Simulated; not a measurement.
# Eu4Ga4Sn4, PBE: a self-consistent calculation at fixed positions

Program: an electronic-structure code (development build), plane waves with its own PAW datasets. The cell is strained, with displaced atoms. It was generated, and needn't be a real material.

## Input

Lengths are in Å, energies in eV and positions fractional. Keys for the starting density, mixing and convergence are left out.

```yaml
crystal:
  lattice:
    - [4.674328, 0.001261, 0.003688]
    - [-2.336072, 4.020941, 0.006068]
    - [0.014728, 0.036483, 18.62333]
  atoms:
    - { symbol: Eu, position: [0.921589, 0.953748, 0.99326] }
    - { symbol: Eu, position: [0.99244, 0.997547, 0.521439] }
    - { symbol: Eu, position: [0.86828, 0.991371, 0.255695] }
    - { symbol: Eu, position: [0.007697, 0.051512, 0.757348] }
    - { symbol: Ga, position: [0.684576, 0.384731, 0.179042] }
    - { symbol: Ga, position: [0.371787, 0.718235, 0.66177] }
    - { symbol: Ga, position: [0.738812, 0.337076, 0.365419] }
    - { symbol: Ga, position: [0.377108, 0.691007, 0.840944] }
    - { symbol: Sn, position: [0.348396, 0.753391, 0.128454] }
    - { symbol: Sn, position: [0.670947, 0.278614, 0.623215] }
    - { symbol: Sn, position: [0.287628, 0.548915, 0.370375] }
    - { symbol: Sn, position: [0.637251, 0.340902, 0.878305] }
kpoints:
  mp_grid: { grid: [5, 5, 1], shift: [0.0, 0.0, 0.5] }
magnetization:
  spin_polarized: false
scf:
  occupations: { method: fermi_dirac }
  lower_state_search: "off"
hamiltonian:
  pseudopotentials: { kind: paw }
  xc: pbe
basis:
  ecutwfc: 420
```

## Result

- Free energy: -74271.4139 eV per cell, -6189.2845 eV per atom (its zero depends on the PAW datasets)
- Energy extrapolated to zero smearing: -74269.6216 eV per cell
- Valence electrons: 176
- k-points at the start of the run: 13
- Spin: not polarised

Electrons near each atom are the smooth valence density's integral over a sphere (radii in Å: Eu 1.40, Ga 1.40, Sn 1.40). The spheres may overlap, only waves up to 11 Å⁻¹ are summed, and the values aren't ionic charges.

| Atom | Electrons |
|---|---|
| Eu 1 | 14.64 |
| Eu 2 | 14.67 |
| Eu 3 | 14.82 |
| Eu 4 | 14.75 |
| Ga 5 | 12.01 |
| Ga 6 | 12.06 |
| Ga 7 | 12.20 |
| Ga 8 | 12.03 |
| Sn 9 | 12.26 |
| Sn 10 | 12.41 |
| Sn 11 | 12.46 |
| Sn 12 | 12.35 |

Long-wave Fourier components of the smooth valence density, as its integral over the cell times exp(-iG·r), in electrons:

| h k l | d, Å | Re | Im |
|---|---|---|---|
| 0 0 1 | 18.623 | -2.32 | 2.66 |
| 0 0 2 | 9.312 | -21.1 | 2.54 |
| 0 0 3 | 6.208 | -0.67 | 8.53 |
| 0 0 4 | 4.656 | -20.9 | -0.03 |
| 1 0 0 | 4.042 | 3.10 | 18.2 |
| 1 -1 0 | 4.040 | 1.88 | 16.4 |
| 0 1 0 | 4.021 | 10.7 | -0.76 |
| 1 0 1 | 3.953 | 7.07 | -1.99 |
| 1 -1 -1 | 3.949 | 4.88 | -8.05 |
| 1 -1 1 | 3.948 | 2.11 | 1.68 |
| 1 0 -1 | 3.948 | -19.6 | 6.32 |
| 0 1 1 | 3.934 | -0.16 | 21.0 |
| 0 1 -1 | 3.928 | 6.22 | 2.26 |
| 0 0 5 | 3.725 | 14.1 | 8.14 |

This state isn't known to be the ground state.
